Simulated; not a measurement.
# Ho2Cs2Se6Zn2, PBE: a self-consistent calculation at fixed positions

Program: an electronic-structure code (development build), plane waves with its own PAW datasets. The cell is a slab in vacuum. It was generated, and needn't be a real material.

## Input

Lengths are in Å, energies in eV and positions fractional. Keys for the starting density, mixing and convergence are left out.

```yaml
crystal:
  lattice:
    - [10.998758, 0.0, 0.0]
    - [-0.120248, -8.063202, 0.0]
    - [0.0, 0.0, 13.629315]
  atoms:
    - { symbol: Ho, position: [0.997648, 0.065243, 0.208218] }
    - { symbol: Ho, position: [0.502331, 0.089626, 0.188105] }
    - { symbol: Cs, position: [0.743884, 0.578197, 0.123351] }
    - { symbol: Cs, position: [0.241411, 0.477436, 0.002148] }
    - { symbol: Se, position: [0.957869, 0.240162, 0.011794] }
    - { symbol: Se, position: [0.444613, 0.783571, 0.086497] }
    - { symbol: Se, position: [0.070342, 0.797611, 0.09549] }
    - { symbol: Se, position: [0.538035, 0.209243, 0.021878] }
    - { symbol: Se, position: [0.743317, 0.004404, 0.206201] }
    - { symbol: Se, position: [0.26585, 0.176086, 0.172207] }
    - { symbol: Zn, position: [0.746749, 0.109641, 0.023488] }
    - { symbol: Zn, position: [0.240352, 0.928976, 0.062533] }
kpoints:
  mp_grid: { grid: [2, 3, 1], shift: [0.5, 0.0, 0.0] }
magnetization:
  spin_polarized: false
scf:
  occupations: { method: fermi_dirac }
  lower_state_search: "off"
hamiltonian:
  pseudopotentials: { kind: paw }
  xc: pbe
basis:
  ecutwfc: 420
```

## Result

- Free energy: -73437.8762 eV per cell, -6119.8230 eV per atom (its zero depends on the PAW datasets)
- Energy extrapolated to zero smearing: -73437.0934 eV per cell
- Valence electrons: 180
- k-points at the start of the run: 3
- Spin: not polarised

Electrons near each atom are the smooth valence density's integral over a sphere (radii in Å: Ho 1.40, Cs 1.40, Se 1.40, Zn 1.40). The spheres may overlap, only waves up to 11 Å⁻¹ are summed, and the values aren't ionic charges.

| Atom | Electrons |
|---|---|
| Ho 1 | 18.85 |
| Ho 2 | 19.04 |
| Cs 3 | 6.67 |
| Cs 4 | 6.69 |
| Se 5 | 14.87 |
| Se 6 | 14.92 |
| Se 7 | 15.14 |
| Se 8 | 15.07 |
| Se 9 | 15.07 |
| Se 10 | 15.06 |
| Zn 11 | 11.06 |
| Zn 12 | 11.34 |

Long-wave Fourier components of the smooth valence density, as its integral over the cell times exp(-iG·r), in electrons:

| h k l | d, Å | Re | Im |
|---|---|---|---|
| 0 0 1 | 13.629 | 119 | -99.9 |
| 1 0 0 | 10.998 | -2.32 | -3.56 |
| 1 0 1 | 8.559 | -4.83 | -4.72 |
| 1 0 -1 | 8.559 | -2.02 | -8.29 |
| 0 1 0 | 8.063 | 73.3 | -32.2 |
| 0 1 1 | 6.940 | 21.9 | -75.1 |
| 0 1 -1 | 6.940 | 47.8 | 38.6 |
| 0 0 2 | 6.815 | 16.1 | -94.3 |
| 1 -1 0 | 6.549 | -14.7 | 3.42 |
| 1 1 0 | 6.457 | 11.8 | 9.15 |
| 1 -1 1 | 5.903 | -25.0 | -4.69 |
| 1 -1 -1 | 5.903 | -18.7 | 5.02 |
| 1 1 1 | 5.835 | 19.7 | 4.68 |
| 1 1 -1 | 5.835 | 9.26 | 0.16 |

This state isn't known to be the ground state.
